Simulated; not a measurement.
# CuTaSr2O6, PBE +U: a self-consistent calculation at fixed positions

Program: an electronic-structure code (development build), plane waves with its own PAW datasets. The cell is a known structure type with other elements put in, at an estimated volume. It was generated, and needn't be a real material.

## Input

Lengths are in Å, energies in eV and positions fractional. Keys for the starting density, mixing and convergence are left out.

```yaml
crystal:
  lattice:
    - [0.0, 3.90722862, 3.90722862]
    - [3.90722862, 0.0, 3.90722862]
    - [3.90722862, 3.90722862, 0.0]
  atoms:
    - { symbol: Cu, position: [0.0, 0.0, 0.0], spin: 2.0 }
    - { symbol: Ta, position: [0.5, 0.5, 0.5] }
    - { symbol: Sr, position: [0.25, 0.25, 0.25] }
    - { symbol: Sr, position: [0.75, 0.75, 0.75] }
    - { symbol: O, position: [0.754656202, 0.245343798, 0.245343798] }
    - { symbol: O, position: [0.245343798, 0.754656202, 0.754656202] }
    - { symbol: O, position: [0.245343798, 0.754656202, 0.245343798] }
    - { symbol: O, position: [0.754656202, 0.245343798, 0.754656202] }
    - { symbol: O, position: [0.245343798, 0.245343798, 0.754656202] }
    - { symbol: O, position: [0.754656202, 0.754656202, 0.245343798] }
kpoints:
  mp_grid: { grid: [4, 4, 4], shift: [0.0, 0.0, 0.0] }
magnetization:
  spin_polarized: true
scf:
  occupations: { method: fermi_dirac }
hamiltonian:
  pseudopotentials: { kind: paw }
  xc: pbe
  hubbard:
    projectors: all-electron-ortho-atomic
    sites: [{ species: Cu, l: d, u_eff: 3.26 }]
basis:
  ecutwfc: 420
```

## Result

- Free energy: -27057.6662 eV per cell, -2705.7666 eV per atom (its zero depends on the PAW datasets)
- Energy extrapolated to zero smearing: -27057.6425 eV per cell
- Valence electrons: 88
- k-points at the start of the run: 8
- Spin: collinear
- Total spin moment of the cell: about 1.7 μB

Electrons near each atom are the smooth valence density's integral over a sphere (radii in Å: Cu 1.40, Ta 1.40, Sr 1.40, O 0.95). The spheres may overlap, only waves up to 11 Å⁻¹ are summed, and the values aren't ionic charges. The spin moments are the program's own, from other spheres that don't overlap.

| Atom | Electrons | Spin moment, μB |
|---|---|---|
| Cu 1 | 19.83 | 0.91 |
| Ta 2 | 11.95 | 0.03 |
| Sr 3 | 8.05 | 0.00 |
| Sr 4 | 8.05 | 0.00 |
| O 5 | 5.74 | 0.12 |
| O 6 | 5.74 | 0.12 |
| O 7 | 5.74 | 0.12 |
| O 8 | 5.74 | 0.12 |
| O 9 | 5.74 | 0.12 |
| O 10 | 5.74 | 0.12 |

Eigenvalues of the Hubbard occupation matrices (spin up; spin down):

- Cu 1 3d: 0.97 0.97 0.99 0.99 0.99; 0.57 0.57 0.99 0.99 0.99

Long-wave Fourier components of the smooth valence density, as its integral over the cell times exp(-iG·r), in electrons:

| h k l | d, Å | Re | Im |
|---|---|---|---|
| 0 0 1 | 4.512 | 8.29 | 0.00 |
| 0 1 0 | 4.512 | 8.29 | 0.00 |
| 1 0 0 | 4.512 | 8.29 | 0.00 |
| 1 1 1 | 4.512 | 8.29 | 0.00 |
| 0 1 1 | 3.907 | 22.2 | 0.00 |
| 1 0 1 | 3.907 | 22.2 | 0.00 |
| 1 1 0 | 3.907 | 22.2 | 0.00 |
| 1 1 2 | 2.763 | 19.4 | 0.00 |
| 1 2 1 | 2.763 | 19.4 | 0.00 |
| 1 -1 0 | 2.763 | 19.4 | 0.00 |
| 2 1 1 | 2.763 | 19.4 | 0.00 |
| 0 1 -1 | 2.763 | 19.4 | 0.00 |
| 1 0 -1 | 2.763 | 19.4 | 0.00 |
| 0 1 2 | 2.356 | 7.79 | 0.00 |

This state isn't known to be the ground state.
